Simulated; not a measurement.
# S8Lu4Cd2, PBE: a self-consistent calculation at fixed positions

Program: an electronic-structure code (development build), plane waves with its own PAW datasets. The cell is strained, with displaced atoms. It was generated, and needn't be a real material.

## Input

Lengths are in Å, energies in eV and positions fractional. Keys for the starting density, mixing and convergence are left out.

```yaml
crystal:
  lattice:
    - [0.055934, 5.865397, 5.757708]
    - [5.709655, 0.251284, 5.562358]
    - [5.668216, 5.628609, 0.292722]
  atoms:
    - { symbol: S, position: [0.360678, 0.3467, 0.397843] }
    - { symbol: S, position: [0.387979, 0.894558, 0.853991] }
    - { symbol: S, position: [0.355004, 0.361717, 0.86498] }
    - { symbol: S, position: [0.872706, 0.386669, 0.858893] }
    - { symbol: S, position: [0.854488, 0.396393, 0.378714] }
    - { symbol: S, position: [0.850416, 0.843168, 0.8863] }
    - { symbol: S, position: [0.386045, 0.833801, 0.357479] }
    - { symbol: S, position: [0.926494, 0.849229, 0.384267] }
    - { symbol: Lu, position: [0.641183, 0.606298, 0.609985] }
    - { symbol: Lu, position: [0.088994, 0.621376, 0.622945] }
    - { symbol: Lu, position: [0.61413, 0.635458, 0.122094] }
    - { symbol: Lu, position: [0.627404, 0.130687, 0.653989] }
    - { symbol: Cd, position: [0.03402, 0.998377, 0.996926] }
    - { symbol: Cd, position: [0.251289, 0.242409, 0.265675] }
kpoints:
  mp_grid: { grid: [3, 3, 3], shift: [0.0, 0.5, 0.0] }
magnetization:
  spin_polarized: false
scf:
  occupations: { method: fermi_dirac }
  lower_state_search: "off"
hamiltonian:
  pseudopotentials: { kind: paw }
  xc: pbe
basis:
  ecutwfc: 420
```

## Result

- Free energy: -82675.1467 eV per cell, -5905.3676 eV per atom (its zero depends on the PAW datasets)
- Energy extrapolated to zero smearing: -82675.1466 eV per cell
- Valence electrons: 188
- k-points at the start of the run: 14
- Spin: not polarised

Electrons near each atom are the smooth valence density's integral over a sphere (radii in Å: S 1.32, Lu 1.40, Cd 1.40). The spheres may overlap, only waves up to 11 Å⁻¹ are summed, and the values aren't ionic charges.

| Atom | Electrons |
|---|---|
| S 1 | 5.38 |
| S 2 | 5.44 |
| S 3 | 5.40 |
| S 4 | 5.48 |
| S 5 | 5.44 |
| S 6 | 5.47 |
| S 7 | 5.42 |
| S 8 | 5.56 |
| Lu 9 | 22.74 |
| Lu 10 | 23.09 |
| Lu 11 | 22.93 |
| Lu 12 | 22.87 |
| Cd 13 | 18.80 |
| Cd 14 | 18.78 |

Long-wave Fourier components of the smooth valence density, as its integral over the cell times exp(-iG·r), in electrons:

| h k l | d, Å | Re | Im |
|---|---|---|---|
| 1 1 1 | 6.694 | -16.4 | -19.2 |
| 1 0 0 | 6.606 | -10.3 | 14.0 |
| 0 1 0 | 6.300 | -16.2 | 13.5 |
| 0 0 1 | 6.237 | -14.9 | 16.4 |
| 0 1 1 | 5.660 | 14.3 | 1.70 |
| 1 0 1 | 5.605 | -12.9 | -1.24 |
| 1 1 0 | 5.497 | -7.83 | -5.23 |
| 2 1 1 | 4.109 | 31.5 | -21.7 |
| 1 1 2 | 3.986 | 28.9 | -11.2 |
| 1 -1 0 | 3.980 | 30.3 | -12.8 |
| 1 2 1 | 3.978 | 32.2 | -2.72 |
| 1 0 -1 | 3.910 | 30.1 | -6.16 |
| 0 1 -1 | 3.764 | 30.2 | 1.56 |
| 2 1 2 | 3.469 | 50.2 | -28.9 |

This state isn't known to be the ground state.
